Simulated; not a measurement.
# Na3B2Yb, r2SCAN: a self-consistent calculation at fixed positions

Program: an electronic-structure code (development build), plane waves with its own PAW datasets. The cell is a known structure type with other elements put in, then strained and with its atoms displaced. It was generated, and needn't be a real material.

## Input

Lengths are in Å, energies in eV and positions fractional. Keys for the starting density, mixing and convergence are left out.

```yaml
crystal:
  lattice:
    - [2.796011, 4.772388, -0.186126]
    - [-2.920995, 4.844548, -0.174963]
    - [-0.00692, -0.129224, 3.381072]
  atoms:
    - { symbol: Na, position: [0.490133, 0.498909, 0.487602] }
    - { symbol: Na, position: [0.521015, 0.990108, 0.464516] }
    - { symbol: Na, position: [0.971243, 0.518436, 0.523619] }
    - { symbol: B, position: [0.333561, 0.3385, 0.974339] }
    - { symbol: B, position: [0.649087, 0.663794, 0.005678] }
    - { symbol: Yb, position: [0.972818, 0.027528, 0.988296], spin: 1.0 }
kpoints:
  mp_grid: { grid: [4, 4, 5], shift: [0.0, 0.5, 0.0] }
magnetization:
  spin_polarized: true
scf:
  occupations: { method: fermi_dirac }
hamiltonian:
  pseudopotentials: { kind: paw }
  xc: r2scan
basis:
  ecutwfc: 500
```

## Result

- Free energy: -18575.8594 eV per cell, -3095.9766 eV per atom (its zero depends on the PAW datasets)
- Energy extrapolated to zero smearing: -18575.7905 eV per cell
- Valence electrons: 57
- k-points at the start of the run: 40
- Spin: collinear
- Total spin moment of the cell: about 0.0 μB

Electrons near each atom are the smooth valence density's integral over a sphere (radii in Å: Na 1.40, B 1.15, Yb 1.40). The spheres may overlap, only waves up to 11 Å⁻¹ are summed, and the values aren't ionic charges. The spin moments are the program's own, from other spheres that don't overlap.

| Atom | Electrons | Spin moment, μB |
|---|---|---|
| Na 1 | 8.91 | 0.00 |
| Na 2 | 8.81 | 0.00 |
| Na 3 | 8.82 | 0.00 |
| B 4 | 2.39 | -0.12 |
| B 5 | 2.44 | 0.12 |
| Yb 6 | 22.06 | 0.00 |

Long-wave Fourier components of the smooth valence density, as its integral over the cell times exp(-iG·r), in electrons:

| h k l | d, Å | Re | Im |
|---|---|---|---|
| 0 1 0 | 4.967 | 9.77 | -2.16 |
| 1 0 0 | 4.855 | 9.51 | 5.26 |
| 1 1 0 | 4.797 | 10.4 | 0.42 |
| 0 0 1 | 3.374 | 0.19 | 0.44 |
| 1 1 -1 | 2.864 | 21.2 | -1.64 |
| 1 -1 0 | 2.858 | 11.4 | 5.25 |
| 0 1 -1 | 2.837 | 20.5 | -2.98 |
| 1 0 -1 | 2.828 | 20.7 | -2.84 |
| 1 2 0 | 2.822 | 11.6 | -3.44 |
| 2 1 0 | 2.760 | 11.4 | -0.81 |
| 0 1 1 | 2.747 | 20.9 | -4.49 |
| 1 0 1 | 2.716 | 20.3 | 4.91 |
| 1 1 1 | 2.666 | 20.5 | 0.49 |
| 0 2 0 | 2.483 | 31.0 | -5.50 |

This state isn't known to be the ground state.
